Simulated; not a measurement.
# Ru, B3LYP: a self-consistent calculation at fixed positions

Program: an electronic-structure code (development build), plane waves with its own PAW datasets. The system is an isolated atom, molecule or cluster in a periodic box.

## Input

Lengths are in Å, energies in eV and positions fractional. Keys for the starting density, mixing and convergence are left out.

```yaml
crystal:
  lattice:
    - [8.40588, 0.0, 0.0]
    - [0.0, 8.40588, 0.0]
    - [0.0, 0.0, 8.40588]
  atoms:
    - { symbol: Ru, position: [0.5, 0.5, 0.5], spin: 4.0 }
kpoints:
  mp_grid: { grid: [1, 1, 1], shift: [0, 0, 0] }
magnetization:
  spin_polarized: true
scf:
  occupations: { method: fermi_dirac, width: 0.0501 }
hamiltonian:
  pseudopotentials: { kind: paw }
  xc: b3lyp
basis:
  ecutwfc: 420
```

## Result

- Free energy: -5885.0978 eV per cell, -5885.0978 eV per atom (its zero depends on the PAW datasets)
- Energy extrapolated to zero smearing: -5885.0978 eV per cell
- Valence electrons: 16
- k-points at the start of the run: 1
- Spin: collinear
- Total spin moment of the cell: about 4.0 μB

Electrons near each atom are the smooth valence density's integral over a sphere (radii in Å: Ru 1.40). The spheres may overlap, only waves up to 11 Å⁻¹ are summed, and the values aren't ionic charges. The spin moments are the program's own, from other spheres that don't overlap.

| Atom | Electrons | Spin moment, μB |
|---|---|---|
| Ru 1 | 14.46 | 3.98 |

Long-wave Fourier components of the smooth valence density, as its integral over the cell times exp(-iG·r), in electrons:

| h k l | d, Å | Re | Im |
|---|---|---|---|
| 0 0 1 | 8.406 | -14.8 | 0.00 |
| 0 1 0 | 8.406 | -14.8 | 0.00 |
| 1 0 0 | 8.406 | -14.8 | 0.00 |
| 0 1 1 | 5.944 | 13.8 | 0.00 |
| 0 1 -1 | 5.944 | 13.8 | 0.00 |
| 1 0 1 | 5.944 | 13.8 | 0.00 |
| 1 0 -1 | 5.944 | 13.8 | 0.00 |
| 1 1 0 | 5.944 | 13.8 | 0.00 |
| 1 -1 0 | 5.944 | 13.8 | 0.00 |
| 1 1 1 | 4.853 | -12.9 | 0.00 |
| 1 1 -1 | 4.853 | -12.9 | 0.00 |
| 1 -1 1 | 4.853 | -12.9 | 0.00 |
| 1 -1 -1 | 4.853 | -12.9 | 0.00 |
| 0 0 2 | 4.203 | 12.1 | 0.00 |

This state isn't known to be the ground state.
